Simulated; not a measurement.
# Os2Ga4, r2SCAN +U with spin-orbit coupling: a self-consistent calculation at fixed positions

Program: an electronic-structure code (development build), plane waves with its own PAW datasets. The cell is strained, with displaced atoms. It was generated, and needn't be a real material.

## Input

Lengths are in Å, energies in eV and positions fractional. Keys for the starting density, mixing and convergence are left out.

```yaml
crystal:
  lattice:
    - [0.010309, 4.803695, 0.003377]
    - [0.007892, -2.398732, 4.381599]
    - [4.196871, 2.41081, 0.013982]
  atoms:
    - { symbol: Os, position: [0.955481, 0.000616, 0.953429], spin: 2, spin_axis: [0.86712, 0.4981, 0.00289] }
    - { symbol: Os, position: [0.160152, 0.51414, 0.52515], spin: 2, spin_axis: [0.86712, 0.4981, 0.00289] }
    - { symbol: Ga, position: [0.606393, 0.939508, 0.678213] }
    - { symbol: Ga, position: [0.37037, 0.984038, 0.284418] }
    - { symbol: Ga, position: [0.522028, 0.541903, 0.812898] }
    - { symbol: Ga, position: [0.995104, 0.623648, 0.195117] }
kpoints:
  mp_grid: { grid: [5, 4, 4], shift: [0.0, 0.0, 0.5] }
magnetization:
  noncollinear: true
  spin_orbit: true
scf:
  occupations: { method: cold, width: 0.0474 }
hamiltonian:
  pseudopotentials: { kind: paw_fr }
  xc: r2scan
  hubbard:
    projectors: all-electron-ortho-atomic
    sites: [{ species: Os, l: d, u_eff: 1.11 }]
basis:
  ecutwfc: 500
```

## Result

- Free energy: -37890.2641 eV per cell, -6315.0440 eV per atom (its zero depends on the PAW datasets)
- Energy extrapolated to zero smearing: -37890.2641 eV per cell
- Valence electrons: 84
- k-points at the start of the run: 80
- Spin: spinor wavefunctions, with every site's spin moment under 0.01 μB

Electrons near each atom are the smooth valence density's integral over a sphere (radii in Å: Os 1.40, Ga 1.40). The spheres may overlap, only waves up to 11 Å⁻¹ are summed, and the values aren't ionic charges.

| Atom | Electrons |
|---|---|
| Os 1 | 15.00 |
| Os 2 | 14.96 |
| Ga 3 | 12.83 |
| Ga 4 | 12.91 |
| Ga 5 | 12.81 |
| Ga 6 | 12.89 |

Eigenvalues of the Hubbard occupation matrices (spin and orbital together):

- Os 1 5d: 0.63 0.63 0.67 0.67 0.72 0.72 0.79 0.79 0.83 0.83
- Os 2 5d: 0.63 0.63 0.68 0.68 0.71 0.71 0.79 0.79 0.83 0.83

Long-wave Fourier components of the smooth valence density, as its integral over the cell times exp(-iG·r), in electrons:

| h k l | d, Å | Re | Im |
|---|---|---|---|
| 0 1 0 | 4.383 | 2.67 | 16.4 |
| 0 0 1 | 4.192 | 0.41 | 4.32 |
| 1 0 1 | 3.776 | -4.46 | -3.39 |
| 1 -1 1 | 3.764 | -2.47 | 10.7 |
| 1 -1 0 | 3.761 | -5.79 | 7.99 |
| 1 0 0 | 3.756 | 1.78 | -5.64 |
| 0 1 1 | 3.038 | 8.34 | -1.53 |
| 0 1 -1 | 3.021 | 5.13 | 2.59 |
| 2 -1 1 | 2.402 | 5.94 | -4.69 |
| 1 1 1 | 2.399 | 12.9 | 8.21 |
| 1 -2 0 | 2.393 | -3.65 | 5.11 |
| 1 -2 1 | 2.389 | -0.36 | 7.30 |
| 1 1 0 | 2.389 | -7.34 | 6.29 |
| 1 0 2 | 2.336 | 19.5 | -7.96 |

This state isn't known to be the ground state.
